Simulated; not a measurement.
# Gd4N4Dy2As2, r2SCAN: a self-consistent calculation at fixed positions

Program: an electronic-structure code (development build), plane waves with its own PAW datasets. The cell is a stack of two films. It was generated, and needn't be a real material.

## Input

Lengths are in Å, energies in eV and positions fractional. Keys for the starting density, mixing and convergence are left out.

```yaml
crystal:
  lattice:
    - [3.767575, 0.043255, 0.014986]
    - [-1.921248, -3.320169, 0.007527]
    - [0.070368, -0.081439, 17.583998]
  atoms:
    - { symbol: Gd, position: [0.424532, 0.857412, 0.102934] }
    - { symbol: Gd, position: [0.14232, 0.243496, 0.236395] }
    - { symbol: Gd, position: [0.72857, 0.563564, 0.383418] }
    - { symbol: Gd, position: [0.461819, 0.911702, 0.522824] }
    - { symbol: "N", position: [0.11867, 0.250978, 0.040533] }
    - { symbol: "N", position: [0.753046, 0.492234, 0.172864] }
    - { symbol: "N", position: [0.382892, 0.844799, 0.311491] }
    - { symbol: "N", position: [0.086911, 0.244299, 0.458629] }
    - { symbol: Dy, position: [0.529529, 0.144672, 0.733608] }
    - { symbol: Dy, position: [0.907979, 0.831246, 0.946813] }
    - { symbol: As, position: [0.885537, 0.793454, 0.630346] }
    - { symbol: As, position: [0.177007, 0.420331, 0.83828] }
kpoints:
  mp_grid: { grid: [6, 6, 1], shift: [0.0, 0.5, 0.5] }
magnetization:
  spin_polarized: false
scf:
  occupations: { method: fermi_dirac }
hamiltonian:
  pseudopotentials: { kind: paw }
  xc: r2scan
basis:
  ecutwfc: 500
```

## Result

- Free energy: -69862.8602 eV per cell, -5821.9050 eV per atom (its zero depends on the PAW datasets)
- Energy extrapolated to zero smearing: -69862.3541 eV per cell
- Valence electrons: 162
- k-points at the start of the run: 18
- Spin: not polarised

Electrons near each atom are the smooth valence density's integral over a sphere (radii in Å: Gd 1.40, N 1.02, Dy 1.40, As 1.40). The spheres may overlap, only waves up to 11 Å⁻¹ are summed, and the values aren't ionic charges.

| Atom | Electrons |
|---|---|
| Gd 1 | 15.95 |
| Gd 2 | 15.98 |
| Gd 3 | 15.89 |
| Gd 4 | 16.00 |
| N 5 | 4.81 |
| N 6 | 4.83 |
| N 7 | 4.76 |
| N 8 | 4.80 |
| Dy 9 | 17.91 |
| Dy 10 | 17.97 |
| As 11 | 14.36 |
| As 12 | 14.32 |

Long-wave Fourier components of the smooth valence density, as its integral over the cell times exp(-iG·r), in electrons:

| h k l | d, Å | Re | Im |
|---|---|---|---|
| 0 0 1 | 17.583 | -0.33 | 0.40 |
| 0 0 2 | 8.791 | -2.87 | -1.30 |
| 0 0 3 | 5.861 | -3.06 | -1.66 |
| 0 0 4 | 4.396 | 0.50 | 5.81 |
| 0 0 5 | 3.517 | -4.32 | 7.14 |
| 1 -1 0 | 3.304 | 5.85 | -2.04 |
| 0 1 0 | 3.298 | 13.4 | 9.60 |
| 1 -1 1 | 3.248 | 14.4 | 5.39 |
| 0 1 1 | 3.247 | -0.06 | 7.32 |
| 1 -1 -1 | 3.245 | -0.47 | 15.0 |
| 1 0 0 | 3.239 | -1.17 | -1.49 |
| 0 1 -1 | 3.236 | -0.94 | -11.4 |
| 1 0 1 | 3.192 | 8.08 | -11.4 |
| 1 0 -1 | 3.179 | 19.8 | -11.4 |

This state isn't known to be the ground state.
